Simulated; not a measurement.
# Sn4Lu4Pb2, r2SCANh: a self-consistent calculation at fixed positions

Program: an electronic-structure code (development build), plane waves with its own PAW datasets. The cell is a known structure type with other elements put in, at an estimated volume. It was generated, and needn't be a real material.

## Input

Lengths are in Å, energies in eV and positions fractional. Keys for the starting density, mixing and convergence are left out.

```yaml
crystal:
  lattice:
    - [8.294911, 0.0, 0.0]
    - [0.0, 8.294911, 0.0]
    - [0.0, 0.0, 3.838432]
  atoms:
    - { symbol: Sn, position: [0.3717, 0.8717, 0.0] }
    - { symbol: Sn, position: [0.1283, 0.3717, 0.0] }
    - { symbol: Sn, position: [0.6283, 0.1283, 0.0] }
    - { symbol: Sn, position: [0.8717, 0.6283, 0.0] }
    - { symbol: Lu, position: [0.1684, 0.6684, 0.5] }
    - { symbol: Lu, position: [0.3316, 0.1684, 0.5] }
    - { symbol: Lu, position: [0.8316, 0.3316, 0.5] }
    - { symbol: Lu, position: [0.6684, 0.8316, 0.5] }
    - { symbol: Pb, position: [0.0, 0.0, 0.0] }
    - { symbol: Pb, position: [0.5, 0.5, 0.0] }
kpoints:
  mp_grid: { grid: [1, 1, 3], shift: [0, 0, 0] }
magnetization:
  spin_polarized: false
scf:
  occupations: { method: fermi_dirac }
hamiltonian:
  pseudopotentials: { kind: paw }
  xc: r2scanh
basis:
  ecutwfc: 500
```

## Result

The hybrid ran on the mesh above. Its free energy and density were then corrected to a 2×2×5 mesh, by adding the change that an r2SCAN run showed between the two meshes.

- Free energy: -106964.9998 eV per cell, -10696.5000 eV per atom (its zero depends on the PAW datasets)
- Valence electrons: 184
- k-points at the start of the run: 2
- Spin: not polarised

Electrons near each atom are the smooth valence density's integral over a sphere (radii in Å: Sn 1.40, Lu 1.40, Pb 1.40). The spheres may overlap, only waves up to 11 Å⁻¹ are summed, and the values aren't ionic charges.

| Atom | Electrons |
|---|---|
| Sn 1 | 12.43 |
| Sn 2 | 12.43 |
| Sn 3 | 12.43 |
| Sn 4 | 12.43 |
| Lu 5 | 22.82 |
| Lu 6 | 22.82 |
| Lu 7 | 22.82 |
| Lu 8 | 22.82 |
| Pb 9 | 12.03 |
| Pb 10 | 12.03 |

Long-wave Fourier components of the smooth valence density, as its integral over the cell times exp(-iG·r), in electrons:

| h k l | d, Å | Re | Im |
|---|---|---|---|
| 1 1 0 | 5.865 | -21.0 | 0.00 |
| 1 -1 0 | 5.865 | -21.0 | 0.00 |
| 0 2 0 | 4.147 | -23.6 | 0.00 |
| 2 0 0 | 4.147 | -23.6 | 0.00 |
| 0 0 1 | 3.838 | -19.4 | 0.00 |
| 1 2 0 | 3.710 | -29.1 | 0.00 |
| 1 -2 0 | 3.710 | 29.1 | 0.00 |
| 2 1 0 | 3.710 | 29.1 | 0.00 |
| 2 -1 0 | 3.710 | -29.1 | 0.00 |
| 1 1 1 | 3.212 | 16.6 | 0.00 |
| 1 1 -1 | 3.212 | 16.6 | 0.00 |
| 1 -1 1 | 3.212 | 16.6 | 0.00 |
| 1 -1 -1 | 3.212 | 16.6 | 0.00 |
| 2 2 0 | 2.933 | 33.1 | 0.00 |

This state isn't known to be the ground state.
